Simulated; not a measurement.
# Cl6K2Mn, PBE: a self-consistent calculation at fixed positions

Program: an electronic-structure code (development build), plane waves with its own PAW datasets. The cell matches entry 4344121 of the Crystallography Open Database, at 0.997 times its volume per atom.

## Input

Lengths are in Å, energies in eV and positions fractional. Keys for the starting density, mixing and convergence are left out.

```yaml
crystal:
  lattice:
    - [0.0, 4.817085, 4.817085]
    - [4.817085, 0.0, 4.817085]
    - [4.817085, 4.817085, 0.0]
  atoms:
    - { symbol: Cl, position: [0.764, 0.236, 0.236] }
    - { symbol: Cl, position: [0.236, 0.764, 0.236] }
    - { symbol: Cl, position: [0.236, 0.764, 0.764] }
    - { symbol: Cl, position: [0.764, 0.236, 0.764] }
    - { symbol: Cl, position: [0.236, 0.236, 0.764] }
    - { symbol: Cl, position: [0.764, 0.764, 0.236] }
    - { symbol: K, position: [0.25, 0.25, 0.25] }
    - { symbol: K, position: [0.75, 0.75, 0.75] }
    - { symbol: Mn, position: [0.0, 0.0, 0.0] }
kpoints:
  mp_grid: { grid: [3, 3, 3], shift: [0.0, 0.0, 0.0] }
magnetization:
  spin_polarized: false
scf:
  occupations: { method: fermi_dirac }
  lower_state_search: "off"
hamiltonian:
  pseudopotentials: { kind: paw }
  xc: pbe
basis:
  ecutwfc: 420
```

## Result

- Free energy: -13462.6214 eV per cell, -1495.8468 eV per atom (its zero depends on the PAW datasets)
- Energy extrapolated to zero smearing: -13462.4447 eV per cell
- Valence electrons: 75
- k-points at the start of the run: 4
- Spin: not polarised

Electrons near each atom are the smooth valence density's integral over a sphere (radii in Å: Cl 1.28, K 1.40, Mn 1.40). The spheres may overlap, only waves up to 11 Å⁻¹ are summed, and the values aren't ionic charges.

| Atom | Electrons |
|---|---|
| Cl 1 | 6.21 |
| Cl 2 | 6.21 |
| Cl 3 | 6.21 |
| Cl 4 | 6.21 |
| Cl 5 | 6.21 |
| Cl 6 | 6.21 |
| K 7 | 7.80 |
| K 8 | 7.80 |
| Mn 9 | 14.83 |

Long-wave Fourier components of the smooth valence density, as its integral over the cell times exp(-iG·r), in electrons:

| h k l | d, Å | Re | Im |
|---|---|---|---|
| 0 0 1 | 5.562 | 16.2 | 0.00 |
| 0 1 0 | 5.562 | 16.2 | 0.00 |
| 1 0 0 | 5.562 | 16.2 | 0.00 |
| 1 1 1 | 5.562 | 16.2 | 0.00 |
| 0 1 1 | 4.817 | 9.86 | 0.00 |
| 1 0 1 | 4.817 | 9.86 | 0.00 |
| 1 1 0 | 4.817 | 9.86 | 0.00 |
| 1 2 1 | 3.406 | 14.1 | 0.00 |
| 2 1 1 | 3.406 | 14.1 | 0.00 |
| 0 1 -1 | 3.406 | 14.1 | 0.00 |
| 1 0 -1 | 3.406 | 14.1 | 0.00 |
| 1 1 2 | 3.406 | 14.1 | 0.00 |
| 1 -1 0 | 3.406 | 14.1 | 0.00 |
| 0 1 2 | 2.905 | 9.47 | 0.00 |

This state isn't known to be the ground state.
